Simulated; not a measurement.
# PtF6Ni, r2SCAN with spin-orbit coupling: a self-consistent calculation at fixed positions

Program: an electronic-structure code (development build), plane waves with its own PAW datasets. The cell is a known structure type with other elements put in, at an estimated volume. It was generated, and needn't be a real material.

## Input

Lengths are in Å, energies in eV and positions fractional. Keys for the starting density, mixing and convergence are left out.

```yaml
crystal:
  lattice:
    - [2.458749, 4.258671, 0.0]
    - [-2.458749, 4.258671, 0.0]
    - [0.0, -2.839114, 4.548853]
  atoms:
    - { symbol: Pt, position: [0.0, 0.0, 0.0] }
    - { symbol: F, position: [0.234, 0.644, 0.745] }
    - { symbol: F, position: [0.867, 0.234, 0.745] }
    - { symbol: F, position: [0.644, 0.867, 0.745] }
    - { symbol: F, position: [0.766, 0.356, 0.255] }
    - { symbol: F, position: [0.133, 0.766, 0.255] }
    - { symbol: F, position: [0.356, 0.133, 0.255] }
    - { symbol: Ni, position: [0.5, 0.5, 0.5], spin: 2, spin_axis: [0.0, -0.52947, 0.84833] }
kpoints:
  mp_grid: { grid: [5, 5, 4], shift: [0.5, 0.5, 0.0] }
magnetization:
  noncollinear: true
  spin_orbit: true
scf:
  occupations: { method: fermi_dirac }
hamiltonian:
  pseudopotentials: { kind: paw_fr }
  xc: r2scan
basis:
  ecutwfc: 500
```

## Result

- Free energy: -23210.5936 eV per cell, -2901.3242 eV per atom (its zero depends on the PAW datasets)
- Energy extrapolated to zero smearing: -23210.5936 eV per cell
- Valence electrons: 78
- k-points at the start of the run: 51
- Spin: spinor wavefunctions
- Total spin moment of the cell: about (0.0, -1.1, 1.7) μB

Electrons near each atom are the smooth valence density's integral over a sphere (radii in Å: Pt 1.40, F 0.96, Ni 1.38). The spheres may overlap, only waves up to 11 Å⁻¹ are summed, and the values aren't ionic charges. The spin moments are the program's own, under a smooth weight round each atom that overlaps its neighbours', so an atom can show some of a neighbour's spin and they needn't add up to the total.

| Atom | Electrons | Spin moment (x, y, z), μB |
|---|---|---|
| Pt 1 | 18.24 | -0.01, -0.03, 0.05 |
| F 2 | 6.83 | 0.00, -0.06, 0.09 |
| F 3 | 6.83 | 0.00, -0.06, 0.09 |
| F 4 | 6.83 | 0.00, -0.06, 0.09 |
| F 5 | 6.83 | 0.00, -0.06, 0.09 |
| F 6 | 6.83 | 0.00, -0.06, 0.09 |
| F 7 | 6.83 | 0.00, -0.06, 0.09 |
| Ni 8 | 18.01 | 0.00, -0.90, 1.44 |

Long-wave Fourier components of the smooth valence density, as its integral over the cell times exp(-iG·r), in electrons:

| h k l | d, Å | Re | Im |
|---|---|---|---|
| 0 0 1 | 4.549 | -2.81 | 0.00 |
| 0 1 0 | 4.065 | -0.03 | 0.00 |
| 1 0 0 | 4.065 | -0.03 | 0.00 |
| 1 1 -1 | 4.065 | -0.03 | 0.00 |
| 0 1 -1 | 3.613 | 32.7 | 0.00 |
| 1 0 -1 | 3.613 | 32.7 | 0.00 |
| 1 1 0 | 3.613 | 32.7 | 0.00 |
| 0 1 1 | 2.663 | 16.6 | 0.00 |
| 1 0 1 | 2.663 | 16.6 | 0.00 |
| 1 1 -2 | 2.663 | 16.6 | 0.00 |
| 1 -1 0 | 2.459 | 7.77 | 0.00 |
| 1 2 -1 | 2.459 | 7.77 | 0.00 |
| 2 1 -1 | 2.459 | 7.77 | 0.00 |
| 0 1 -2 | 2.298 | -5.33 | 0.00 |

This state isn't known to be the ground state.
